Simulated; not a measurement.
# AuAgCs2Cl6, PBE: a self-consistent calculation at fixed positions

Program: an electronic-structure code (development build), plane waves with its own PAW datasets. The cell is strained, with displaced atoms. It was generated, and needn't be a real material.

## Input

Lengths are in Å, energies in eV and positions fractional. Keys for the starting density, mixing and convergence are left out.

```yaml
crystal:
  lattice:
    - [-0.226275, 7.157174, 0.262609]
    - [7.540977, -0.226275, 0.00914]
    - [3.650533, 3.26956, -5.22234]
  atoms:
    - { symbol: Au, position: [0.028054, 0.030631, 0.969712] }
    - { symbol: Ag, position: [0.545592, 0.486841, 0.049645] }
    - { symbol: Cs, position: [0.754452, 0.270329, 0.458293] }
    - { symbol: Cs, position: [0.278538, 0.702122, 0.525034] }
    - { symbol: Cl, position: [0.226574, 0.233616, 0.545753] }
    - { symbol: Cl, position: [0.75563, 0.70044, 0.559915] }
    - { symbol: Cl, position: [0.223811, 0.161295, 0.023611] }
    - { symbol: Cl, position: [0.203575, 0.737382, 0.024649] }
    - { symbol: Cl, position: [0.775799, 0.825653, 0.950046] }
    - { symbol: Cl, position: [0.833716, 0.229968, 0.015432] }
kpoints:
  mp_grid: { grid: [3, 3, 4], shift: [0.0, 0.5, 0.5] }
magnetization:
  spin_polarized: false
scf:
  occupations: { method: fermi_dirac }
  lower_state_search: "off"
hamiltonian:
  pseudopotentials: { kind: paw }
  xc: pbe
basis:
  ecutwfc: 420
```

## Result

- Free energy: -38565.2250 eV per cell, -3856.5225 eV per atom (its zero depends on the PAW datasets)
- Energy extrapolated to zero smearing: -38565.2148 eV per cell
- Valence electrons: 98
- k-points at the start of the run: 18
- Spin: not polarised

Electrons near each atom are the smooth valence density's integral over a sphere (radii in Å: Au 1.40, Ag 1.40, Cs 1.40, Cl 1.28). The spheres may overlap, only waves up to 11 Å⁻¹ are summed, and the values aren't ionic charges.

| Atom | Electrons |
|---|---|
| Au 1 | 18.62 |
| Ag 2 | 17.84 |
| Cs 3 | 6.70 |
| Cs 4 | 6.69 |
| Cl 5 | 6.34 |
| Cl 6 | 6.17 |
| Cl 7 | 6.79 |
| Cl 8 | 6.17 |
| Cl 9 | 6.26 |
| Cl 10 | 6.39 |

Long-wave Fourier components of the smooth valence density, as the integral over the cell of the density times exp(-iG·r), in electrons:

| h k l | d, Å | Re | Im |
|---|---|---|---|
| 0 1 0 | 6.174 | 1.44 | -4.62 |
| 1 0 0 | 6.146 | 6.81 | 1.56 |
| 0 1 1 | 6.140 | 4.77 | 4.15 |
| 1 0 1 | 5.743 | 7.87 | 8.65 |
| 0 0 1 | 5.347 | 30.7 | 0.58 |
| 1 -1 0 | 5.346 | 31.4 | -3.34 |
| 1 1 1 | 5.026 | 29.2 | -14.6 |
| 1 -1 -1 | 3.880 | 28.5 | -7.38 |
| 1 1 0 | 3.768 | 27.9 | -10.8 |
| 0 2 1 | 3.765 | 29.6 | -3.83 |
| 1 -1 1 | 3.688 | 23.5 | -0.09 |
| 2 0 1 | 3.566 | 23.3 | -14.6 |
| 1 1 2 | 3.565 | 21.9 | -10.0 |
| 1 0 -1 | 3.287 | 3.25 | -4.95 |

This state isn't known to be the ground state.
